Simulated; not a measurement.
# SeCs2Cl5, a composed functional: a self-consistent calculation at fixed positions

Program: an electronic-structure code (development build), plane waves with its own PAW datasets. The cell is a crystal's, with a point defect. It was generated, and needn't be a real material.

## Input

Lengths are in Å, energies in eV and positions fractional. Keys for the starting density, mixing and convergence are left out.

```yaml
crystal:
  lattice:
    - [-0.011788, 4.857708, 4.882804]
    - [4.977638, -0.015785, 4.886801]
    - [4.976267, 4.860334, -0.014414]
  atoms:
    - { symbol: Se, position: [0.992353, 0.985381, 0.999085] }
    - { symbol: Cs, position: [0.263039, 0.260094, 0.237547] }
    - { symbol: Cs, position: [0.761074, 0.757071, 0.746403] }
    - { symbol: Cl, position: [0.762276, 0.243425, 0.232793] }
    - { symbol: Cl, position: [0.230818, 0.786358, 0.233316] }
    - { symbol: Cl, position: [0.237493, 0.767497, 0.766288] }
    - { symbol: Cl, position: [0.746065, 0.230245, 0.77519] }
    - { symbol: Cl, position: [0.755832, 0.756017, 0.255805] }
kpoints:
  mp_grid: { grid: [2, 2, 2], shift: [0, 0, 0] }
magnetization:
  spin_polarized: false
scf:
  occupations: { method: gaussian, width: 0.0568 }
hamiltonian:
  pseudopotentials: { kind: paw }
  xc:
    exchange: pbe
    correlation: pbe
    exx: { coeff: 0.266, omega: 0.213 }
total_charge: -1
basis:
  ecutwfc: 420
```

## Result

The hybrid ran on the mesh above. Its free energy and density were then corrected to a 3×3×3 mesh, by adding the change that a PBE run showed between the two meshes.

- Free energy: -22225.1821 eV per cell, -2778.1478 eV per atom (its zero depends on the PAW datasets)
- Valence electrons: 70
- k-points at the start of the run: 8
- Spin: not polarised

Electrons near each atom are the smooth valence density's integral over a sphere (radii in Å: Se 1.40, Cs 1.40, Cl 1.28). The spheres may overlap, only waves up to 11 Å⁻¹ are summed, and the values aren't ionic charges.

| Atom | Electrons |
|---|---|
| Se 1 | 15.28 |
| Cs 2 | 6.74 |
| Cs 3 | 6.73 |
| Cl 4 | 6.28 |
| Cl 5 | 6.31 |
| Cl 6 | 6.32 |
| Cl 7 | 6.32 |
| Cl 8 | 6.41 |

Long-wave Fourier components of the smooth valence density, as its integral over the cell times exp(-iG·r), in electrons:

| h k l | d, Å | Re | Im |
|---|---|---|---|
| 0 1 0 | 5.681 | 17.0 | 7.00 |
| 0 0 1 | 5.679 | 16.9 | -5.93 |
| 1 0 0 | 5.675 | 15.6 | 6.70 |
| 1 1 1 | 5.657 | 15.6 | 7.80 |
| 0 1 1 | 4.983 | 7.73 | 0.41 |
| 1 1 0 | 4.892 | 18.2 | 3.39 |
| 1 0 1 | 4.867 | 7.86 | 0.16 |
| 1 0 -1 | 3.494 | 15.1 | 0.16 |
| 1 2 1 | 3.487 | 14.7 | 2.21 |
| 1 -1 0 | 3.486 | 7.30 | -2.01 |
| 1 1 2 | 3.477 | 6.99 | 1.43 |
| 0 1 -1 | 3.457 | 15.3 | -0.12 |
| 2 1 1 | 3.444 | 14.7 | 0.68 |
| 1 -1 -1 | 2.996 | 9.62 | 2.96 |

This state isn't known to be the ground state.
